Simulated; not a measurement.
# WEu, PBEsol: a self-consistent calculation at fixed positions

Program: an electronic-structure code (development build), plane waves with its own PAW datasets. The cell is a known structure type with other elements put in, at an estimated volume. It was generated, and needn't be a real material.

## Input

Lengths are in Å, energies in eV and positions fractional. Keys for the starting density, mixing and convergence are left out.

```yaml
crystal:
  lattice:
    - [0.0, 2.78249443, 2.78249443]
    - [2.78249443, 0.0, 2.78249443]
    - [2.78249443, 2.78249443, 0.0]
  atoms:
    - { symbol: W, position: [0.0, 0.0, 0.0] }
    - { symbol: Eu, position: [0.5, 0.5, 0.5] }
kpoints:
  mp_grid: { grid: [6, 6, 6], shift: [0.0, 0.0, 0.0] }
magnetization:
  spin_polarized: false
scf:
  occupations: { method: gaussian, width: 0.0112 }
hamiltonian:
  pseudopotentials: { kind: paw }
  xc: pbesol
basis:
  ecutwfc: 420
```

## Result

- Free energy: -18911.7082 eV per cell, -9455.8541 eV per atom (its zero depends on the PAW datasets)
- Energy extrapolated to zero smearing: -18911.7063 eV per cell
- Valence electrons: 31
- k-points at the start of the run: 16
- Spin: not polarised

Electrons near each atom are the smooth valence density's integral over a sphere (radii in Å: W 1.40, Eu 1.40). The spheres may overlap, only waves up to 11 Å⁻¹ are summed, and the values aren't ionic charges.

| Atom | Electrons |
|---|---|
| W 1 | 12.49 |
| Eu 2 | 15.25 |

Long-wave Fourier components of the smooth valence density, as its integral over the cell times exp(-iG·r), in electrons:

| h k l | d, Å | Re | Im |
|---|---|---|---|
| 1 1 1 | 3.213 | -2.31 | 0.00 |
| 0 0 1 | 3.213 | -2.31 | 0.00 |
| 0 1 0 | 3.213 | -2.31 | 0.00 |
| 1 0 0 | 3.213 | -2.31 | 0.00 |
| 0 1 1 | 2.783 | 15.6 | 0.00 |
| 1 0 1 | 2.783 | 15.6 | 0.00 |
| 1 1 0 | 2.783 | 15.6 | 0.00 |
| 1 1 2 | 1.968 | 9.40 | 0.00 |
| 1 2 1 | 1.968 | 9.40 | 0.00 |
| 1 -1 0 | 1.968 | 9.40 | 0.00 |
| 2 1 1 | 1.968 | 9.40 | 0.00 |
| 0 1 -1 | 1.968 | 9.40 | 0.00 |
| 1 0 -1 | 1.968 | 9.40 | 0.00 |
| 1 -1 1 | 1.678 | -1.52 | 0.00 |

This state isn't known to be the ground state.
